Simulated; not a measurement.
# F6Rb2Ca2, r2SCAN: a self-consistent calculation at fixed positions

Program: an electronic-structure code (development build), plane waves with its own PAW datasets. The cell is a slab in vacuum. It was generated, and needn't be a real material.

## Input

Lengths are in Å, energies in eV and positions fractional. Keys for the starting density, mixing and convergence are left out.

```yaml
crystal:
  lattice:
    - [4.597179, 0.0, 0.0]
    - [-0.006263, -4.504337, 0.0]
    - [0.0, 0.0, 23.93898702]
  atoms:
    - { symbol: F, position: [0.46511, 0.463293, 0.45402179] }
    - { symbol: F, position: [0.394271, 0.472771, 0.64493067] }
    - { symbol: F, position: [0.482227, 0.987157, 0.35822974] }
    - { symbol: F, position: [0.422281, 0.996758, 0.54804361] }
    - { symbol: F, position: [0.976597, 0.492313, 0.35506933] }
    - { symbol: F, position: [0.938715, 0.515749, 0.54448556] }
    - { symbol: Rb, position: [0.953983, 0.99305, 0.45185622] }
    - { symbol: Rb, position: [0.904099, 0.99559, 0.64392206] }
    - { symbol: Ca, position: [0.485582, 0.480926, 0.35859067] }
    - { symbol: Ca, position: [0.450651, 0.47528, 0.54691341] }
kpoints:
  mp_grid: { grid: [4, 4, 1], shift: [0.5, 0.0, 0.0] }
magnetization:
  spin_polarized: false
scf:
  occupations: { method: cold, width: 0.0414 }
  lower_state_search: "off"
hamiltonian:
  pseudopotentials: { kind: paw }
  xc: r2scan
efield:
  axis: 3
  dipole_correction: true
  amplitude: -0.259
basis:
  ecutwfc: 500
```

## Result

- Free energy: -15076.1078 eV per cell, -1507.6108 eV per atom (its zero depends on the PAW datasets)
- Energy extrapolated to zero smearing: -15076.1078 eV per cell
- Valence electrons: 80
- k-points at the start of the run: 8
- Spin: not polarised

Electrons near each atom are the smooth valence density's integral over a sphere (radii in Å: F 0.96, Rb 1.40, Ca 1.40). The spheres may overlap, only waves up to 11 Å⁻¹ are summed, and the values aren't ionic charges.

| Atom | Electrons |
|---|---|
| F 1 | 6.73 |
| F 2 | 6.69 |
| F 3 | 6.73 |
| F 4 | 6.74 |
| F 5 | 6.72 |
| F 6 | 6.73 |
| Rb 7 | 7.44 |
| Rb 8 | 7.43 |
| Ca 9 | 8.48 |
| Ca 10 | 8.58 |

Long-wave Fourier components of the smooth valence density, as the integral over the cell of the density times exp(-iG·r), in electrons:

| h k l | d, Å | Re | Im |
|---|---|---|---|
| 0 0 1 | 23.939 | -62.7 | -3.87 |
| 0 0 2 | 11.970 | 23.5 | 3.52 |
| 0 0 3 | 7.980 | 10.1 | 2.09 |
| 0 0 4 | 5.985 | -18.3 | -9.92 |
| 0 0 5 | 4.788 | 3.52 | 15.0 |
| 1 0 0 | 4.597 | -14.5 | -3.54 |
| 1 0 1 | 4.515 | 12.7 | 6.28 |
| 1 0 -1 | 4.515 | 10.3 | -0.23 |
| 0 1 0 | 4.504 | -14.9 | -3.16 |
| 0 1 1 | 4.427 | 11.8 | 5.66 |
| 0 1 -1 | 4.427 | 11.7 | -0.72 |
| 1 0 2 | 4.292 | -6.63 | -4.80 |
| 1 0 -2 | 4.292 | -2.48 | 1.30 |
| 0 1 2 | 4.216 | -4.32 | -3.56 |

This state isn't known to be the ground state.
